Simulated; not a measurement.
# Pd3Mg, PBE with spin-orbit coupling: a self-consistent calculation at fixed positions

Program: an electronic-structure code (development build), plane waves with its own PAW datasets. The cell is a known structure type with other elements put in, at an estimated volume. It was generated, and needn't be a real material.

## Input

Lengths are in Å, energies in eV and positions fractional. Keys for the starting density, mixing and convergence are left out.

```yaml
crystal:
  lattice:
    - [3.90033, 0.0, 0.0]
    - [0.0, 3.90033, 0.0]
    - [0.0, 0.0, 3.90033]
  atoms:
    - { symbol: Pd, position: [0.0, 0.5, 0.5] }
    - { symbol: Pd, position: [0.5, 0.0, 0.5] }
    - { symbol: Pd, position: [0.5, 0.5, 0.0] }
    - { symbol: Mg, position: [0.0, 0.0, 0.0] }
kpoints:
  mp_grid: { grid: [5, 5, 5], shift: [0.5, 0.5, 0.5] }
magnetization:
  noncollinear: true
  spin_orbit: true
scf:
  occupations: { method: cold, width: 0.0136 }
hamiltonian:
  pseudopotentials: { kind: paw_fr }
  xc: pbe
basis:
  ecutwfc: 420
```

## Result

- Free energy: -22850.3836 eV per cell, -5712.5959 eV per atom (its zero depends on the PAW datasets)
- Energy extrapolated to zero smearing: -22850.3835 eV per cell
- Valence electrons: 64
- k-points at the start of the run: 10
- Spin: spinor wavefunctions, with every site's spin moment under 0.01 μB

Electrons near each atom are the smooth valence density's integral over a sphere (radii in Å: Pd 1.40, Mg 1.40). The spheres may overlap, only waves up to 11 Å⁻¹ are summed, and the values aren't ionic charges.

| Atom | Electrons |
|---|---|
| Pd 1 | 17.40 |
| Pd 2 | 17.40 |
| Pd 3 | 17.40 |
| Mg 4 | 9.28 |

Long-wave Fourier components of the smooth valence density, as its integral over the cell times exp(-iG·r), in electrons:

| h k l | d, Å | Re | Im |
|---|---|---|---|
| 0 0 1 | 3.900 | -5.87 | 0.00 |
| 0 1 0 | 3.900 | -5.87 | 0.00 |
| 1 0 0 | 3.900 | -5.87 | 0.00 |
| 0 1 1 | 2.758 | -4.02 | 0.00 |
| 0 1 -1 | 2.758 | -4.02 | 0.00 |
| 1 0 1 | 2.758 | -4.02 | 0.00 |
| 1 0 -1 | 2.758 | -4.02 | 0.00 |
| 1 1 0 | 2.758 | -4.02 | 0.00 |
| 1 -1 0 | 2.758 | -4.02 | 0.00 |
| 1 1 1 | 2.252 | 32.2 | 0.00 |
| 1 1 -1 | 2.252 | 32.2 | 0.00 |
| 1 -1 1 | 2.252 | 32.2 | 0.00 |
| 1 -1 -1 | 2.252 | 32.2 | 0.00 |
| 0 0 2 | 1.950 | 27.0 | 0.00 |

This state isn't known to be the ground state.
